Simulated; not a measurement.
# VGa7N8, PBE +U: a self-consistent calculation at fixed positions

Program: an electronic-structure code (development build), plane waves with its own PAW datasets. The cell is a crystal's, with a point defect. It was generated, and needn't be a real material.

## Input

Lengths are in Å, energies in eV and positions fractional. Keys for the starting density, mixing and convergence are left out.

```yaml
crystal:
  lattice:
    - [0.0, 4.54664555, 4.54664555]
    - [4.54664555, 0.0, 4.54664555]
    - [4.54664555, 4.54664555, 0.0]
  atoms:
    - { symbol: V, position: [0.0, 0.0, 0.0], spin: -0.14 }
    - { symbol: Ga, position: [0.0, 0.0, 0.5] }
    - { symbol: Ga, position: [0.0, 0.5, 0.0] }
    - { symbol: Ga, position: [0.0, 0.5, 0.5] }
    - { symbol: Ga, position: [0.5, 0.0, 0.0] }
    - { symbol: Ga, position: [0.5, 0.0, 0.5] }
    - { symbol: Ga, position: [0.5, 0.5, 0.0] }
    - { symbol: Ga, position: [0.5, 0.5, 0.5] }
    - { symbol: "N", position: [0.125, 0.125, 0.125] }
    - { symbol: "N", position: [0.125, 0.125, 0.625] }
    - { symbol: "N", position: [0.125, 0.625, 0.125] }
    - { symbol: "N", position: [0.125, 0.625, 0.625] }
    - { symbol: "N", position: [0.625, 0.125, 0.125] }
    - { symbol: "N", position: [0.625, 0.125, 0.625] }
    - { symbol: "N", position: [0.625, 0.625, 0.125] }
    - { symbol: "N", position: [0.625, 0.625, 0.625] }
kpoints:
  mp_grid: { grid: [4, 4, 4], shift: [0.0, 0.0, 0.0] }
magnetization:
  spin_polarized: true
scf:
  occupations: { method: fermi_dirac }
  lower_state_search: "off"
hamiltonian:
  pseudopotentials: { kind: paw }
  xc: pbe
  hubbard:
    projectors: all-electron-ortho-atomic
    sites: [{ species: V, l: d, u_eff: 2.39 }]
basis:
  ecutwfc: 420
```

## Result

- Free energy: -32470.6798 eV per cell, -2029.4175 eV per atom (its zero depends on the PAW datasets)
- Valence electrons: 144
- Spin: collinear
- Total spin moment of the cell: about -2.0 μB

Electrons near each atom are the smooth valence density's integral over a sphere (radii in Å: V 1.40, Ga 1.40, N 1.02). The spheres may overlap, only waves up to 11 Å⁻¹ are summed, and the values aren't ionic charges. The spin moments are the program's own, from other spheres that don't overlap.

| Atom | Electrons | Spin moment, μB |
|---|---|---|
| V 1 | 12.83 | -1.47 |
| Ga 2 | 12.82 | -0.01 |
| Ga 3 | 12.82 | -0.01 |
| Ga 4 | 12.82 | -0.01 |
| Ga 5 | 12.82 | -0.01 |
| Ga 6 | 12.82 | -0.01 |
| Ga 7 | 12.82 | -0.01 |
| Ga 8 | 12.85 | 0.00 |
| N 9 | 4.99 | 0.02 |
| N 10 | 4.99 | 0.02 |
| N 11 | 4.99 | 0.02 |
| N 12 | 4.97 | 0.00 |
| N 13 | 4.99 | 0.02 |
| N 14 | 4.97 | 0.00 |
| N 15 | 4.97 | 0.00 |
| N 16 | 4.97 | 0.00 |

Eigenvalues of the Hubbard occupation matrices (spin up; spin down):

- V 1 3d: 0.07 0.07 0.20 0.20 0.20; 0.25 0.25 0.25 0.97 0.97

Long-wave Fourier components of the smooth valence density, as its integral over the cell times exp(-iG·r), in electrons:

| h k l | d, Å | Re | Im |
|---|---|---|---|
| 0 0 1 | 5.250 | -0.29 | -0.02 |
| 0 1 0 | 5.250 | -0.29 | -0.02 |
| 1 0 0 | 5.250 | -0.29 | -0.02 |
| 1 1 1 | 5.250 | -0.29 | 0.02 |
| 0 1 1 | 4.547 | -0.38 | 0.00 |
| 1 0 1 | 4.547 | -0.38 | 0.00 |
| 1 1 0 | 4.547 | -0.38 | 0.00 |
| 0 1 -1 | 3.215 | -0.62 | 0.00 |
| 1 0 -1 | 3.215 | -0.62 | 0.00 |
| 1 1 2 | 3.215 | -0.62 | 0.00 |
| 1 -1 0 | 3.215 | -0.62 | 0.00 |
| 1 2 1 | 3.215 | -0.62 | 0.00 |
| 2 1 1 | 3.215 | -0.62 | 0.00 |
| 0 1 2 | 2.742 | -0.80 | -0.01 |

This state isn't known to be the ground state.
